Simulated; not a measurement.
# Te4K4Na4, a composed functional: a self-consistent calculation at fixed positions

Program: an electronic-structure code (development build), plane waves with its own PAW datasets. The cell is a known structure type with other elements put in, at an estimated volume, with no exact symmetry. It was generated, and needn't be a real material.

## Input

Lengths are in Å, energies in eV and positions fractional. Keys for the starting density, mixing and convergence are left out.

```yaml
crystal:
  lattice:
    - [8.55341667, 0.02679122, 0.05916299]
    - [0.01614221, 5.12702872, -0.05025802]
    - [0.06432785, -0.09069737, 9.14598235]
  atoms:
    - { symbol: Te, position: [0.296156, 0.268861, 0.918805] }
    - { symbol: Te, position: [0.222866, 0.748613, 0.388259] }
    - { symbol: Te, position: [0.777025, 0.258509, 0.596688] }
    - { symbol: Te, position: [0.720693, 0.67959, 0.084399] }
    - { symbol: K, position: [0.023713, 0.226388, 0.18143] }
    - { symbol: K, position: [0.503049, 0.763246, 0.7146] }
    - { symbol: K, position: [0.498748, 0.256767, 0.31496] }
    - { symbol: K, position: [0.972068, 0.791745, 0.794737] }
    - { symbol: Na, position: [0.152665, 0.214701, 0.558851] }
    - { symbol: Na, position: [0.343151, 0.753102, 0.06233] }
    - { symbol: Na, position: [0.650398, 0.247372, 0.925906] }
    - { symbol: Na, position: [0.847684, 0.723183, 0.415904] }
kpoints:
  mp_grid: { grid: [2, 4, 2], shift: [0.0, 0.0, 0.5] }
magnetization:
  spin_polarized: false
scf:
  occupations: { method: fermi_dirac, width: 0.0724 }
  lower_state_search: "off"
hamiltonian:
  pseudopotentials: { kind: paw }
  xc: { exchange: { pbe: 0.17, b88: 0.83 }, correlation: pbe }
basis:
  ecutwfc: 420
```

## Result

- Free energy: -40120.3186 eV per cell, -3343.3599 eV per atom (its zero depends on the PAW datasets)
- Energy extrapolated to zero smearing: -40120.3186 eV per cell
- Valence electrons: 136
- k-points at the start of the run: 8
- Spin: not polarised

Electrons near each atom are the smooth valence density's integral over a sphere (radii in Å: Te 1.40, K 1.40, Na 1.40). The spheres may overlap, only waves up to 11 Å⁻¹ are summed, and the values aren't ionic charges.

| Atom | Electrons |
|---|---|
| Te 1 | 14.21 |
| Te 2 | 14.20 |
| Te 3 | 14.19 |
| Te 4 | 14.20 |
| K 5 | 7.84 |
| K 6 | 7.83 |
| K 7 | 7.83 |
| K 8 | 7.83 |
| Na 9 | 8.26 |
| Na 10 | 8.33 |
| Na 11 | 8.36 |
| Na 12 | 8.26 |

Long-wave Fourier components of the smooth valence density, as the integral over the cell of the density times exp(-iG·r), in electrons:

| h k l | d, Å | Re | Im |
|---|---|---|---|
| 0 0 1 | 9.144 | 3.15 | -1.17 |
| 1 0 0 | 8.553 | -2.09 | 0.48 |
| 1 0 1 | 6.290 | -22.2 | -2.68 |
| 1 0 -1 | 6.203 | -11.0 | 1.37 |
| 0 1 0 | 5.126 | -4.28 | -1.28 |
| 0 0 2 | 4.572 | 18.0 | 3.07 |
| 0 1 -1 | 4.510 | -19.9 | -3.98 |
| 0 1 1 | 4.434 | 10.5 | 4.92 |
| 1 1 0 | 4.410 | 3.35 | -4.99 |
| 1 -1 0 | 4.384 | 4.02 | -8.26 |
| 2 0 0 | 4.276 | -29.8 | 2.27 |
| 1 0 2 | 4.056 | 21.3 | -4.73 |
| 1 0 -2 | 4.009 | -23.8 | 3.11 |
| 1 -1 1 | 3.991 | 14.1 | 0.17 |

This state isn't known to be the ground state.
